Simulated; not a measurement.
# Cr4Si2O8, r2SCAN: a self-consistent calculation at fixed positions

Program: an electronic-structure code (development build), plane waves with its own PAW datasets. The cell is strained, with displaced atoms. It was generated, and needn't be a real material.

## Input

Lengths are in Å, energies in eV and positions fractional. Keys for the starting density, mixing and convergence are left out.

```yaml
crystal:
  lattice:
    - [-2.861325, -0.114344, 4.839534]
    - [2.856956, 0.050574, 4.836935]
    - [3.020643, 5.570818, -0.038441]
  atoms:
    - { symbol: Cr, position: [0.490936, 0.474692, 0.290053] }
    - { symbol: Cr, position: [0.779417, 0.749783, 0.279812] }
    - { symbol: Cr, position: [0.50319, 0.514056, 0.731376] }
    - { symbol: Cr, position: [0.254796, 0.240523, 0.749529] }
    - { symbol: Si, position: [0.1382, 0.104988, 0.240612] }
    - { symbol: Si, position: [0.851044, 0.928953, 0.715296] }
    - { symbol: O, position: [0.356486, 0.132358, 0.107678] }
    - { symbol: O, position: [0.151511, 0.311329, 0.438544] }
    - { symbol: O, position: [0.271289, 0.787044, 0.395518] }
    - { symbol: O, position: [0.786163, 0.27026, 0.078567] }
    - { symbol: O, position: [0.63844, 0.892221, 0.885503] }
    - { symbol: O, position: [0.914323, 0.664719, 0.604689] }
    - { symbol: O, position: [0.712187, 0.226466, 0.579039] }
    - { symbol: O, position: [0.225621, 0.75467, 0.896135] }
kpoints:
  mp_grid: { grid: [4, 4, 4], shift: [0.5, 0.0, 0.5] }
magnetization:
  spin_polarized: false
scf:
  occupations: { method: gaussian, width: 0.0126 }
  lower_state_search: "off"
hamiltonian:
  pseudopotentials: { kind: paw }
  xc: r2scan
basis:
  ecutwfc: 500
```

## Result

- Free energy: -19352.9320 eV per cell, -1382.3523 eV per atom (its zero depends on the PAW datasets)
- Energy extrapolated to zero smearing: -19352.9314 eV per cell
- Valence electrons: 112
- k-points at the start of the run: 32
- Spin: not polarised

Electrons near each atom are the smooth valence density's integral over a sphere (radii in Å: Cr 1.40, Si 1.40, O 0.95). The spheres may overlap, only waves up to 11 Å⁻¹ are summed, and the values aren't ionic charges.

| Atom | Electrons |
|---|---|
| Cr 1 | 14.17 |
| Cr 2 | 13.72 |
| Cr 3 | 13.65 |
| Cr 4 | 14.42 |
| Si 5 | 7.08 |
| Si 6 | 7.47 |
| O 7 | 5.83 |
| O 8 | 5.81 |
| O 9 | 6.06 |
| O 10 | 5.88 |
| O 11 | 5.77 |
| O 12 | 5.89 |
| O 13 | 6.29 |
| O 14 | 5.78 |

Long-wave Fourier components of the smooth valence density, as its integral over the cell times exp(-iG·r), in electrons:

| h k l | d, Å | Re | Im |
|---|---|---|---|
| 0 0 1 | 5.481 | -7.96 | 1.94 |
| 1 1 0 | 4.838 | 0.21 | 3.84 |
| 1 0 -1 | 4.586 | -14.6 | 0.97 |
| 0 1 1 | 4.561 | 20.1 | -1.38 |
| 0 1 0 | 4.416 | -14.1 | -2.06 |
| 1 0 0 | 4.395 | -17.5 | -2.41 |
| 1 1 -1 | 3.651 | 2.51 | -2.30 |
| 1 1 1 | 3.603 | -4.69 | -3.23 |
| 1 0 -2 | 3.017 | 5.90 | 5.30 |
| 0 1 2 | 2.996 | -3.17 | -3.85 |
| 0 1 -1 | 2.874 | 2.10 | -1.18 |
| 1 0 1 | 2.857 | 5.24 | -1.60 |
| 1 -1 -1 | 2.856 | -3.04 | 1.75 |
| 2 1 -1 | 2.748 | 35.3 | -1.66 |

This state isn't known to be the ground state.
